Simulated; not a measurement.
# Rb4Cl4O16, r2SCAN: a self-consistent calculation at fixed positions

Program: an electronic-structure code (development build), plane waves with its own PAW datasets. The cell is strained, with displaced atoms. It was generated, and needn't be a real material.

## Input

Lengths are in Å, energies in eV and positions fractional. Keys for the starting density, mixing and convergence are left out.

```yaml
crystal:
  lattice:
    - [-3.83963, 7.656737, 3.847499]
    - [3.824834, -3.813036, 7.649538]
    - [3.816437, 3.814345, 0.004853]
  atoms:
    - { symbol: Rb, position: [0.242251, 0.360079, 0.894555] }
    - { symbol: Rb, position: [0.240921, 0.875684, 0.382768] }
    - { symbol: Rb, position: [0.742701, 0.141176, 0.620402] }
    - { symbol: Rb, position: [0.738687, 0.61283, 0.171869] }
    - { symbol: Cl, position: [0.002379, 0.022174, 0.980714] }
    - { symbol: Cl, position: [0.987381, 0.512512, 0.508893] }
    - { symbol: Cl, position: [0.505461, 0.754394, 0.744927] }
    - { symbol: Cl, position: [0.516121, 0.247991, 0.25057] }
    - { symbol: O, position: [0.053521, 0.095548, 0.223479] }
    - { symbol: O, position: [0.054792, 0.595352, 0.752167] }
    - { symbol: O, position: [0.551147, 0.835432, 0.995996] }
    - { symbol: O, position: [0.556231, 0.358602, 0.477763] }
    - { symbol: O, position: [0.294292, 0.720779, 0.8245] }
    - { symbol: O, position: [0.315296, 0.217786, 0.34337] }
    - { symbol: O, position: [0.820188, 0.975639, 0.087027] }
    - { symbol: O, position: [0.805386, 0.47718, 0.59619] }
    - { symbol: O, position: [0.066061, 0.09995, 0.724415] }
    - { symbol: O, position: [0.063039, 0.581412, 0.212156] }
    - { symbol: O, position: [0.539203, 0.845121, 0.485647] }
    - { symbol: O, position: [0.549264, 0.34856, 0.940842] }
    - { symbol: O, position: [0.063522, 0.335002, 0.472998] }
    - { symbol: O, position: [0.051889, 0.846434, 0.979552] }
    - { symbol: O, position: [0.554973, 0.57856, 0.715248] }
    - { symbol: O, position: [0.551278, 0.088383, 0.209801] }
kpoints:
  mp_grid: { grid: [2, 2, 4], shift: [0.0, 0.5, 0.0] }
magnetization:
  spin_polarized: false
scf:
  occupations: { method: cold, width: 0.1241 }
  lower_state_search: "off"
hamiltonian:
  pseudopotentials: { kind: paw }
  xc: r2scan
basis:
  ecutwfc: 500
```

## Result

- Free energy: -26502.4104 eV per cell, -1104.2671 eV per atom (its zero depends on the PAW datasets)
- Energy extrapolated to zero smearing: -26502.4104 eV per cell
- Valence electrons: 160
- k-points at the start of the run: 8
- Spin: not polarised

Electrons near each atom are the smooth valence density's integral over a sphere (radii in Å: Rb 1.40, Cl 1.28, O 0.95). The spheres may overlap, only waves up to 11 Å⁻¹ are summed, and the values aren't ionic charges.

| Atom | Electrons |
|---|---|
| Rb 1 | 7.45 |
| Rb 2 | 7.45 |
| Rb 3 | 7.44 |
| Rb 4 | 7.46 |
| Cl 5 | 8.28 |
| Cl 6 | 7.36 |
| Cl 7 | 7.38 |
| Cl 8 | 7.33 |
| O 9 | 5.62 |
| O 10 | 5.46 |
| O 11 | 5.53 |
| O 12 | 5.52 |
| O 13 | 5.39 |
| O 14 | 5.47 |
| O 15 | 5.64 |
| O 16 | 5.63 |
| O 17 | 5.83 |
| O 18 | 5.58 |
| O 19 | 5.69 |
| O 20 | 5.41 |
| O 21 | 5.39 |
| O 22 | 5.48 |
| O 23 | 5.45 |
| O 24 | 5.64 |

Long-wave Fourier components of the smooth valence density, as its integral over the cell times exp(-iG·r), in electrons:

| h k l | d, Å | Re | Im |
|---|---|---|---|
| 0 1 0 | 9.224 | -1.22 | -2.36 |
| 1 0 0 | 8.859 | -0.05 | -0.93 |
| 1 -1 0 | 7.022 | 0.57 | -2.21 |
| 1 1 0 | 5.902 | 1.75 | -3.13 |
| 1 0 1 | 5.163 | 3.74 | -1.69 |
| 0 0 1 | 5.161 | -0.53 | 0.60 |
| 0 2 0 | 4.612 | 0.41 | -1.70 |
| 0 1 1 | 4.607 | 2.18 | -2.21 |
| 1 -1 1 | 4.601 | 1.53 | 2.15 |
| 2 0 0 | 4.430 | 27.1 | -28.9 |
| 1 1 1 | 4.415 | 19.8 | 33.3 |
| 1 -2 0 | 4.414 | 19.7 | 34.2 |
| 0 1 -1 | 4.407 | 22.9 | 26.8 |
| 2 -1 0 | 4.292 | 2.29 | 1.11 |

This state isn't known to be the ground state.
